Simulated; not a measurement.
# B4Co4O2, PBE +U: a self-consistent calculation at fixed positions

Program: an electronic-structure code (development build), plane waves with its own PAW datasets. The cell is a known structure type with other elements put in, at an estimated volume. It was generated, and needn't be a real material.

## Input

Lengths are in Å, energies in eV and positions fractional. Keys for the starting density, mixing and convergence are left out.

```yaml
crystal:
  lattice:
    - [3.22212736, 3.22212736, 0.0]
    - [4.83319105, 1.61106368, -4.35394161]
    - [1.61106368, 4.83319105, -4.35394161]
  atoms:
    - { symbol: B, position: [0.25, 0.125, 0.125] }
    - { symbol: B, position: [0.75, 0.625, 0.625] }
    - { symbol: B, position: [0.25, 0.375, 0.375] }
    - { symbol: B, position: [0.75, 0.875, 0.875] }
    - { symbol: Co, position: [0.25, 0.0, 0.5] }
    - { symbol: Co, position: [0.75, 0.5, 0.0] }
    - { symbol: Co, position: [0.25, 0.5, 0.0] }
    - { symbol: Co, position: [0.75, 0.0, 0.5] }
    - { symbol: O, position: [0.0, 0.0, 0.0] }
    - { symbol: O, position: [0.5, 0.5, 0.5] }
kpoints:
  mp_grid: { grid: [6, 5, 5], shift: [0.0, 0.5, 0.5] }
magnetization:
  spin_polarized: true
scf:
  occupations: { method: gaussian, width: 0.0504 }
hamiltonian:
  pseudopotentials: { kind: paw }
  xc: pbe
  hubbard:
    projectors: all-electron-ortho-atomic
    sites: [{ species: Co, l: d, u_eff: 2.57 }]
basis:
  ecutwfc: 420
```

## Result

- Free energy: -22241.6785 eV per cell, -2224.1679 eV per atom (its zero depends on the PAW datasets)
- Energy extrapolated to zero smearing: -22241.6756 eV per cell
- Valence electrons: 92
- k-points at the start of the run: 48
- Spin: collinear
- Total spin moment of the cell: about 4.1 μB

Electrons near each atom are the smooth valence density's integral over a sphere (radii in Å: B 1.15, Co 1.39, O 0.95). The spheres may overlap, only waves up to 11 Å⁻¹ are summed, and the values aren't ionic charges. The spin moments are the program's own, from other spheres that don't overlap.

| Atom | Electrons | Spin moment, μB |
|---|---|---|
| B 1 | 3.02 | -0.08 |
| B 2 | 3.02 | -0.08 |
| B 3 | 3.02 | -0.08 |
| B 4 | 3.02 | -0.08 |
| Co 5 | 17.89 | 0.89 |
| Co 6 | 17.89 | 0.89 |
| Co 7 | 17.89 | 0.89 |
| Co 8 | 17.89 | 0.89 |
| O 9 | 5.29 | 0.45 |
| O 10 | 5.29 | 0.45 |

Long-wave Fourier components of the smooth valence density, as its integral over the cell times exp(-iG·r), in electrons:

| h k l | d, Å | Re | Im |
|---|---|---|---|
| 0 1 1 | 4.354 | -48.0 | 0.00 |
| 1 0 1 | 3.022 | 5.04 | 0.00 |
| 1 1 0 | 3.022 | 5.04 | 0.00 |
| 1 1 2 | 3.022 | 5.04 | 0.00 |
| 1 2 1 | 3.022 | 5.04 | 0.00 |
| 0 1 -1 | 2.278 | -32.9 | 0.00 |
| 2 2 2 | 2.278 | -32.9 | 0.00 |
| 0 2 2 | 2.177 | 45.4 | 0.00 |
| 1 0 -1 | 2.157 | 8.63 | 0.00 |
| 1 2 3 | 2.157 | 8.63 | 0.00 |
| 1 -1 0 | 2.157 | 8.63 | 0.00 |
| 1 3 2 | 2.157 | 8.63 | 0.00 |
| 0 0 2 | 2.019 | 44.2 | 0.00 |
| 0 2 0 | 2.019 | 44.2 | 0.00 |

This state isn't known to be the ground state.
